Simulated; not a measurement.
# Ba2Ti2O6, r2SCAN +U: a self-consistent calculation at fixed positions

Program: an electronic-structure code (development build), plane waves with its own PAW datasets. The cell matches entry 9014074 of the Crystallography Open Database, at 1.036 times its volume per atom.

## Input

Lengths are in Å, energies in eV and positions fractional. Keys for the starting density, mixing and convergence are left out.

```yaml
crystal:
  lattice:
    - [4.06196488, 4.05170481, 0.0]
    - [4.04146498, -4.05170481, 0.0]
    - [0.01024995, 0.01022971, 4.05168457]
  atoms:
    - { symbol: Ba, position: [0.0, 0.0, 0.0] }
    - { symbol: Ba, position: [0.5, 0.5, 0.0] }
    - { symbol: Ti, position: [0.487, 0.0, 0.487] }
    - { symbol: Ti, position: [0.987, 0.5, 0.487] }
    - { symbol: O, position: [0.0092, 0.5, 0.0189] }
    - { symbol: O, position: [0.5092, 0.0, 0.0189] }
    - { symbol: O, position: [0.26405, 0.75485, 0.5092] }
    - { symbol: O, position: [0.76405, 0.25485, 0.5092] }
    - { symbol: O, position: [0.26405, 0.24515, 0.5092] }
    - { symbol: O, position: [0.76405, 0.74515, 0.5092] }
kpoints:
  mp_grid: { grid: [3, 3, 5], shift: [0.0, 0.5, 0.5] }
magnetization:
  spin_polarized: false
scf:
  occupations: { method: fermi_dirac, width: 0.05 }
hamiltonian:
  pseudopotentials: { kind: paw }
  xc: r2scan
  hubbard:
    projectors: all-electron-ortho-atomic
    sites: [{ species: Ti, l: d, u_eff: 1.8 }]
basis:
  ecutwfc: 500
```

## Result

- Free energy: -20364.5170 eV per cell, -2036.4517 eV per atom (its zero depends on the PAW datasets)
- Energy extrapolated to zero smearing: -20364.5170 eV per cell
- Valence electrons: 80
- k-points at the start of the run: 16
- Spin: not polarised

Electrons near each atom are the smooth valence density's integral over a sphere (radii in Å: Ba 1.40, Ti 1.40, O 0.95). The spheres may overlap, only waves up to 11 Å⁻¹ are summed, and the values aren't ionic charges.

| Atom | Electrons |
|---|---|
| Ba 1 | 7.41 |
| Ba 2 | 7.41 |
| Ti 3 | 11.63 |
| Ti 4 | 11.63 |
| O 5 | 5.74 |
| O 6 | 5.74 |
| O 7 | 5.74 |
| O 8 | 5.74 |
| O 9 | 5.74 |
| O 10 | 5.74 |

Eigenvalues of the Hubbard occupation matrices (for one spin):

- Ti 3 3d: 0.18 0.18 0.18 0.28 0.28
- Ti 4 3d: 0.18 0.18 0.18 0.28 0.28

Long-wave Fourier components of the smooth valence density, as its integral over the cell times exp(-iG·r), in electrons:

| h k l | d, Å | Re | Im |
|---|---|---|---|
| 1 -1 0 | 4.052 | -17.0 | -1.48 |
| 1 1 0 | 4.052 | -17.0 | -1.48 |
| 0 0 1 | 4.052 | -17.0 | -1.48 |
| 2 0 0 | 2.869 | 11.2 | 4.42 |
| 1 1 1 | 2.869 | 11.2 | 4.42 |
| 1 -1 1 | 2.869 | 11.2 | 4.42 |
| 0 2 0 | 2.861 | 11.1 | 0.00 |
| 1 1 -1 | 2.861 | 11.1 | 0.00 |
| 1 -1 -1 | 2.861 | 11.1 | 0.00 |
| 2 0 1 | 2.345 | 14.3 | -8.09 |
| 0 2 1 | 2.337 | 14.5 | -2.70 |
| 0 2 -1 | 2.337 | 14.5 | 2.70 |
| 2 0 -1 | 2.337 | 14.5 | -2.70 |
| 2 -2 0 | 2.026 | 29.9 | -1.38 |

This state isn't known to be the ground state.
